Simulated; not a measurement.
# Cd8P12Br4, r2SCAN: a self-consistent calculation at fixed positions

Program: an electronic-structure code (development build), plane waves with its own PAW datasets. The cell is disordered. It was generated, and needn't be a real material.

## Input

Lengths are in Å, energies in eV and positions fractional. Keys for the starting density, mixing and convergence are left out.

```yaml
crystal:
  lattice:
    - [7.982483, -0.884955, 1.083094]
    - [0.808005, 9.900424, -1.785553]
    - [-0.140612, -0.060831, 7.423184]
  atoms:
    - { symbol: Cd, position: [0.215176, 0.53464, 0.056494] }
    - { symbol: Cd, position: [0.185898, 0.178377, 0.92027] }
    - { symbol: Cd, position: [0.831638, 0.447514, 0.988192] }
    - { symbol: Cd, position: [0.798032, 0.872784, 0.212403] }
    - { symbol: Cd, position: [0.947846, 0.937847, 0.725286] }
    - { symbol: Cd, position: [0.83863, 0.215435, 0.622194] }
    - { symbol: Cd, position: [0.445111, 0.371028, 0.708907] }
    - { symbol: Cd, position: [0.632995, 0.730016, 0.651178] }
    - { symbol: P, position: [0.662941, 0.324078, 0.354092] }
    - { symbol: P, position: [0.150197, 0.986361, 0.186294] }
    - { symbol: P, position: [0.339445, 0.371868, 0.338948] }
    - { symbol: P, position: [0.816783, 0.135061, 0.075847] }
    - { symbol: P, position: [0.198975, 0.165155, 0.501746] }
    - { symbol: P, position: [0.895811, 0.524185, 0.598028] }
    - { symbol: P, position: [0.534229, 0.262251, 0.027364] }
    - { symbol: P, position: [0.371546, 0.902189, 0.885786] }
    - { symbol: P, position: [0.507377, 0.042209, 0.191409] }
    - { symbol: P, position: [0.995713, 0.701014, 0.896503] }
    - { symbol: P, position: [0.441935, 0.772671, 0.164631] }
    - { symbol: P, position: [0.574049, 0.566686, 0.284706] }
    - { symbol: Br, position: [0.128286, 0.768325, 0.377879] }
    - { symbol: Br, position: [0.269079, 0.62745, 0.630778] }
    - { symbol: Br, position: [0.007258, 0.341019, 0.275971] }
    - { symbol: Br, position: [0.397135, 0.946549, 0.519319] }
kpoints:
  mp_grid: { grid: [3, 2, 3], shift: [0.5, 0.0, 0.5] }
magnetization:
  spin_polarized: false
scf:
  occupations: { method: fermi_dirac }
  lower_state_search: "off"
hamiltonian:
  pseudopotentials: { kind: paw }
  xc: r2scan
basis:
  ecutwfc: 500
```

## Result

- Free energy: -86411.6013 eV per cell, -3600.4834 eV per atom (its zero depends on the PAW datasets)
- Energy extrapolated to zero smearing: -86411.3943 eV per cell
- Valence electrons: 248
- k-points at the start of the run: 10
- Spin: not polarised

Electrons near each atom are the smooth valence density's integral over a sphere (radii in Å: Cd 1.40, P 1.39, Br 1.40). The spheres may overlap, only waves up to 11 Å⁻¹ are summed, and the values aren't ionic charges.

| Atom | Electrons |
|---|---|
| Cd 1 | 18.54 |
| Cd 2 | 18.56 |
| Cd 3 | 18.53 |
| Cd 4 | 18.51 |
| Cd 5 | 18.54 |
| Cd 6 | 18.54 |
| Cd 7 | 18.55 |
| Cd 8 | 18.51 |
| P 9 | 4.14 |
| P 10 | 3.99 |
| P 11 | 4.08 |
| P 12 | 4.07 |
| P 13 | 4.03 |
| P 14 | 3.95 |
| P 15 | 4.10 |
| P 16 | 3.99 |
| P 17 | 4.05 |
| P 18 | 4.03 |
| P 19 | 4.04 |
| P 20 | 4.04 |
| Br 21 | 6.05 |
| Br 22 | 6.02 |
| Br 23 | 6.10 |
| Br 24 | 6.05 |

Long-wave Fourier components of the smooth valence density, as its integral over the cell times exp(-iG·r), in electrons:

| h k l | d, Å | Re | Im |
|---|---|---|---|
| 0 1 0 | 9.911 | -7.03 | -10.0 |
| 1 0 0 | 8.046 | 17.8 | 11.1 |
| 0 0 1 | 7.252 | 15.5 | 27.7 |
| 0 1 -1 | 6.437 | -30.5 | -10.3 |
| 1 -1 0 | 6.344 | 29.3 | 16.4 |
| 1 1 0 | 6.154 | 7.00 | 4.18 |
| 1 0 1 | 5.702 | 15.8 | -18.8 |
| 0 1 1 | 5.403 | -1.26 | -10.4 |
| 1 -1 1 | 5.338 | 0.95 | 19.9 |
| 1 0 -1 | 5.118 | 20.5 | -16.4 |
| 0 2 0 | 4.955 | -6.74 | 25.8 |
| 1 1 -1 | 4.763 | -31.3 | -15.7 |
| 1 1 1 | 4.624 | -9.58 | 20.1 |
| 0 2 -1 | 4.489 | 23.8 | 13.2 |

This state isn't known to be the ground state.
